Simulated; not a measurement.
# Re4LuIn, a composed functional: a self-consistent calculation at fixed positions

Program: an electronic-structure code (development build), plane waves with its own PAW datasets. The cell is a known structure type with other elements put in, at an estimated volume. It was generated, and needn't be a real material.

## Input

Lengths are in Å, energies in eV and positions fractional. Keys for the starting density, mixing and convergence are left out.

```yaml
crystal:
  lattice:
    - [0.0, 3.72619631, 3.72619631]
    - [3.72619631, 0.0, 3.72619631]
    - [3.72619631, 3.72619631, 0.0]
  atoms:
    - { symbol: Re, position: [0.625, 0.625, 0.625] }
    - { symbol: Re, position: [0.125, 0.625, 0.625] }
    - { symbol: Re, position: [0.625, 0.625, 0.125] }
    - { symbol: Re, position: [0.625, 0.125, 0.625] }
    - { symbol: Lu, position: [0.0, 0.0, 0.0] }
    - { symbol: In, position: [0.25, 0.25, 0.25] }
kpoints:
  mp_grid: { grid: [4, 4, 4], shift: [0.0, 0.0, 0.0] }
magnetization:
  spin_polarized: false
scf:
  occupations: { method: fermi_dirac }
  lower_state_search: "off"
hamiltonian:
  pseudopotentials: { kind: paw }
  xc: { exchange: rpbe, correlation: vwn5 }
basis:
  ecutwfc: 420
```

## Result

- Free energy: -64365.5157 eV per cell, -10727.5859 eV per atom (its zero depends on the PAW datasets)
- Energy extrapolated to zero smearing: -64365.4416 eV per cell
- Valence electrons: 98
- k-points at the start of the run: 8
- Spin: not polarised

Electrons near each atom are the smooth valence density's integral over a sphere (radii in Å: Re 1.40, Lu 1.40, In 1.40). The spheres may overlap, only waves up to 11 Å⁻¹ are summed, and the values aren't ionic charges.

| Atom | Electrons |
|---|---|
| Re 1 | 13.98 |
| Re 2 | 13.98 |
| Re 3 | 13.98 |
| Re 4 | 13.98 |
| Lu 5 | 23.10 |
| In 6 | 11.57 |

Long-wave Fourier components of the smooth valence density, as its integral over the cell times exp(-iG·r), in electrons:

| h k l | d, Å | Re | Im |
|---|---|---|---|
| 0 1 0 | 4.303 | 4.79 | 5.95 |
| 1 0 0 | 4.303 | 4.79 | 5.95 |
| 1 1 1 | 4.303 | 4.79 | -5.95 |
| 0 0 1 | 4.303 | 4.79 | 5.95 |
| 0 1 1 | 3.726 | 10.4 | 0.00 |
| 1 0 1 | 3.726 | 10.4 | 0.00 |
| 1 1 0 | 3.726 | 10.4 | 0.00 |
| 1 2 1 | 2.635 | 22.5 | 0.00 |
| 2 1 1 | 2.635 | 22.5 | 0.00 |
| 0 1 -1 | 2.635 | 22.5 | 0.00 |
| 1 0 -1 | 2.635 | 22.5 | 0.00 |
| 1 1 2 | 2.635 | 22.5 | 0.00 |
| 1 -1 0 | 2.635 | 22.5 | 0.00 |
| 0 1 2 | 2.247 | 21.9 | 13.5 |

This state isn't known to be the ground state.
